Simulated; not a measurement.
# Rh4O2N4, PBE: a self-consistent calculation at fixed positions

Program: an electronic-structure code (development build), plane waves with its own PAW datasets. The cell is a known structure type with other elements put in, then strained and with its atoms displaced. It was generated, and needn't be a real material.

## Input

Lengths are in Å, energies in eV and positions fractional. Keys for the starting density, mixing and convergence are left out.

```yaml
crystal:
  lattice:
    - [4.39758, 2.711135, -0.041492]
    - [4.34492, -2.625667, -0.004398]
    - [0.02493, 0.032707, -4.55477]
  atoms:
    - { symbol: Rh, position: [0.327538, 0.034964, 0.728126] }
    - { symbol: Rh, position: [0.669782, 0.967788, 0.216007] }
    - { symbol: Rh, position: [0.968447, 0.673401, 0.722844] }
    - { symbol: Rh, position: [0.023166, 0.330439, 0.214468] }
    - { symbol: O, position: [0.221885, 0.78233, 0.774006] }
    - { symbol: O, position: [0.769597, 0.226297, 0.274841] }
    - { symbol: "N", position: [0.351861, 0.076747, 0.366047] }
    - { symbol: "N", position: [0.659103, 0.907451, 0.862493] }
    - { symbol: "N", position: [0.907215, 0.656001, 0.360062] }
    - { symbol: "N", position: [0.090805, 0.350842, 0.865866] }
kpoints:
  mp_grid: { grid: [4, 4, 4], shift: [0.5, 0.0, 0.5] }
magnetization:
  spin_polarized: false
scf:
  occupations: { method: fermi_dirac }
  lower_state_search: "off"
hamiltonian:
  pseudopotentials: { kind: paw }
  xc: pbe
basis:
  ecutwfc: 420
```

## Result

- Free energy: -28249.5620 eV per cell, -2824.9562 eV per atom (its zero depends on the PAW datasets)
- Energy extrapolated to zero smearing: -28249.4976 eV per cell
- Valence electrons: 100
- k-points at the start of the run: 32
- Spin: not polarised

Electrons near each atom are the smooth valence density's integral over a sphere (radii in Å: Rh 1.40, O 0.95, N 1.02). The spheres may overlap, only waves up to 11 Å⁻¹ are summed, and the values aren't ionic charges.

| Atom | Electrons |
|---|---|
| Rh 1 | 19.75 |
| Rh 2 | 19.83 |
| Rh 3 | 19.74 |
| Rh 4 | 19.57 |
| O 5 | 6.26 |
| O 6 | 6.25 |
| N 7 | 6.11 |
| N 8 | 6.35 |
| N 9 | 6.27 |
| N 10 | 6.49 |

Long-wave Fourier components of the smooth valence density, as its integral over the cell times exp(-iG·r), in electrons:

| h k l | d, Å | Re | Im |
|---|---|---|---|
| 1 0 0 | 4.594 | 17.6 | 0.83 |
| 0 0 1 | 4.554 | 1.73 | 0.27 |
| 0 1 0 | 4.515 | 17.8 | 0.35 |
| 1 1 0 | 4.370 | -38.6 | -0.25 |
| 1 0 1 | 3.263 | 23.7 | 3.06 |
| 0 1 -1 | 3.217 | 22.1 | -3.45 |
| 1 0 -1 | 3.206 | -22.5 | 2.20 |
| 0 1 1 | 3.196 | -21.6 | -2.63 |
| 1 1 1 | 3.170 | -1.49 | -0.73 |
| 1 1 -1 | 3.137 | -0.44 | 0.18 |
| 1 -1 0 | 2.668 | -19.8 | -0.74 |
| 2 1 0 | 2.579 | -24.3 | -0.56 |
| 1 2 0 | 2.536 | -24.7 | -0.35 |
| 1 -1 1 | 2.316 | 24.7 | 13.6 |

This state isn't known to be the ground state.
